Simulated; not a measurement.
# Cr6Al2B8, a composed functional: a self-consistent calculation at fixed positions

Program: an electronic-structure code (development build), plane waves with its own PAW datasets. The cell is a slab in vacuum. It was generated, and needn't be a real material.

## Input

Lengths are in Å, energies in eV and positions fractional. Keys for the starting density, mixing and convergence are left out.

```yaml
crystal:
  lattice:
    - [7.819009, 0.0, 0.0]
    - [0.344325, -2.842003, 0.0]
    - [0.0, 0.0, 13.956185]
  atoms:
    - { symbol: Cr, position: [0.006232, 0.008496, 0.056651] }
    - { symbol: Cr, position: [0.987578, 0.062351, 0.270559] }
    - { symbol: Cr, position: [0.279205, 0.039437, 0.156474] }
    - { symbol: Cr, position: [0.287913, 0.01051, 0.375405] }
    - { symbol: Cr, position: [0.712951, 0.972758, 0.151022] }
    - { symbol: Cr, position: [0.6889, 0.003134, 0.374071] }
    - { symbol: Al, position: [0.501634, 0.49373, 0.054106] }
    - { symbol: Al, position: [0.468661, 0.515788, 0.262495] }
    - { symbol: B, position: [0.11185, 0.501493, 0.157711] }
    - { symbol: B, position: [0.09285, 0.495409, 0.3751] }
    - { symbol: B, position: [0.889724, 0.472947, 0.157516] }
    - { symbol: B, position: [0.884951, 0.506066, 0.383321] }
    - { symbol: B, position: [0.220339, 0.498911, 0.061817] }
    - { symbol: B, position: [0.223498, 0.578364, 0.27583] }
    - { symbol: B, position: [0.768976, 0.513863, 0.062378] }
    - { symbol: B, position: [0.774452, 0.496831, 0.251229] }
kpoints:
  mp_grid: { grid: [3, 6, 1], shift: [0.5, 0.5, 0.0] }
magnetization:
  spin_polarized: false
scf:
  occupations: { method: fermi_dirac }
  lower_state_search: "off"
hamiltonian:
  pseudopotentials: { kind: paw }
  xc: { exchange: r2scan, correlation: pbesol }
basis:
  ecutwfc: 500
```

## Result

- Free energy: -22650.5303 eV per cell, -1415.6581 eV per atom (its zero depends on the PAW datasets)
- Energy extrapolated to zero smearing: -22650.3189 eV per cell
- Valence electrons: 114
- k-points at the start of the run: 9
- Spin: not polarised

Electrons near each atom are the smooth valence density's integral over a sphere (radii in Å: Cr 1.40, Al 1.40, B 1.15). The spheres may overlap, only waves up to 11 Å⁻¹ are summed, and the values aren't ionic charges.

| Atom | Electrons |
|---|---|
| Cr 1 | 13.95 |
| Cr 2 | 14.42 |
| Cr 3 | 14.82 |
| Cr 4 | 13.92 |
| Cr 5 | 14.90 |
| Cr 6 | 13.52 |
| Al 7 | 2.39 |
| Al 8 | 2.82 |
| B 9 | 4.11 |
| B 10 | 3.45 |
| B 11 | 4.20 |
| B 12 | 3.21 |
| B 13 | 3.47 |
| B 14 | 3.62 |
| B 15 | 3.48 |
| B 16 | 3.58 |

Long-wave Fourier components of the smooth valence density, as its integral over the cell times exp(-iG·r), in electrons:

| h k l | d, Å | Re | Im |
|---|---|---|---|
| 0 0 1 | 13.956 | 13.5 | -80.8 |
| 1 0 0 | 7.762 | 18.1 | -0.33 |
| 0 0 2 | 6.978 | -15.6 | -6.95 |
| 1 0 1 | 6.784 | 10.6 | -11.2 |
| 1 0 -1 | 6.784 | 10.9 | 11.9 |
| 1 0 2 | 5.189 | -0.92 | -6.77 |
| 1 0 -2 | 5.189 | -2.36 | 6.36 |
| 0 0 3 | 4.652 | 6.44 | -25.3 |
| 1 0 3 | 3.990 | 7.18 | 2.65 |
| 1 0 -3 | 3.990 | 7.81 | -3.98 |
| 2 0 0 | 3.881 | -19.5 | -2.41 |
| 2 0 1 | 3.739 | 5.95 | 16.1 |
| 2 0 -1 | 3.739 | 7.60 | -16.7 |
| 0 0 4 | 3.489 | -27.6 | -5.02 |

This state isn't known to be the ground state.
